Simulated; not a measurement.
# H6O4Li2, r2SCAN: a self-consistent calculation at fixed positions

Program: an electronic-structure code (development build), plane waves with its own PAW datasets. The cell is strained, with displaced atoms. It was generated, and needn't be a real material.

## Input

Lengths are in Å, energies in eV and positions fractional. Keys for the starting density, mixing and convergence are left out.

```yaml
crystal:
  lattice:
    - [3.712877, 4.027291, 0.130774]
    - [3.529808, -3.863948, -0.099291]
    - [1.074821, -0.058804, -3.088423]
  atoms:
    - { symbol: H, position: [0.223811, 0.99301, 0.989516] }
    - { symbol: H, position: [0.006369, 0.775126, 0.015029] }
    - { symbol: H, position: [0.777861, 0.007969, 0.010038] }
    - { symbol: H, position: [0.988871, 0.223484, 0.003034] }
    - { symbol: O, position: [0.197931, 0.789931, 0.997899] }
    - { symbol: O, position: [0.794614, 0.206171, 0.004694] }
    - { symbol: Li, position: [0.353314, 0.654701, 0.498199] }
    - { symbol: Li, position: [0.653897, 0.343725, 0.507643] }
    - { symbol: H, position: [0.23731, 0.237181, 0.369424] }
    - { symbol: H, position: [0.762093, 0.761244, 0.628367] }
    - { symbol: O, position: [0.281024, 0.284308, 0.60974] }
    - { symbol: O, position: [0.712493, 0.715596, 0.39585] }
kpoints:
  mp_grid: { grid: [4, 4, 6], shift: [0.5, 0.5, 0.5] }
magnetization:
  spin_polarized: false
scf:
  occupations: { method: gaussian, width: 0.0341 }
  lower_state_search: "off"
hamiltonian:
  pseudopotentials: { kind: paw }
  xc: r2scan
basis:
  ecutwfc: 500
```

## Result

- Free energy: -2784.5451 eV per cell, -232.0454 eV per atom (its zero depends on the PAW datasets)
- Energy extrapolated to zero smearing: -2784.5451 eV per cell
- Valence electrons: 36
- k-points at the start of the run: 48
- Spin: not polarised

Electrons near each atom are the smooth valence density's integral over a sphere (radii in Å: H 0.66, O 0.95, Li 1.40). The spheres may overlap, only waves up to 11 Å⁻¹ are summed, and the values aren't ionic charges.

| Atom | Electrons |
|---|---|
| H 1 | 0.88 |
| H 2 | 0.90 |
| H 3 | 0.93 |
| H 4 | 0.85 |
| O 5 | 5.94 |
| O 6 | 5.95 |
| Li 7 | 3.77 |
| Li 8 | 3.74 |
| H 9 | 1.12 |
| H 10 | 1.16 |
| O 11 | 5.90 |
| O 12 | 5.93 |

Long-wave Fourier components of the smooth valence density, as its integral over the cell times exp(-iG·r), in electrons:

| h k l | d, Å | Re | Im |
|---|---|---|---|
| 1 0 0 | 5.329 | -0.06 | 0.11 |
| 0 1 0 | 5.014 | -0.44 | 0.03 |
| 1 -1 0 | 3.938 | 1.77 | 0.15 |
| 1 1 0 | 3.420 | 4.19 | 0.09 |
| 0 0 1 | 3.089 | -0.82 | 0.07 |
| 0 1 1 | 3.028 | 12.1 | -0.17 |
| 1 0 1 | 2.966 | 12.6 | -0.07 |
| 1 1 1 | 2.790 | 10.2 | 0.39 |
| 2 0 0 | 2.665 | -16.5 | -0.56 |
| 0 2 0 | 2.507 | -16.2 | -0.21 |
| 2 -1 0 | 2.503 | -5.21 | -0.43 |
| 1 -1 -1 | 2.499 | -12.3 | -0.36 |
| 1 0 -1 | 2.452 | 2.23 | -0.03 |
| 1 -2 0 | 2.402 | -4.70 | -0.15 |

This state isn't known to be the ground state.
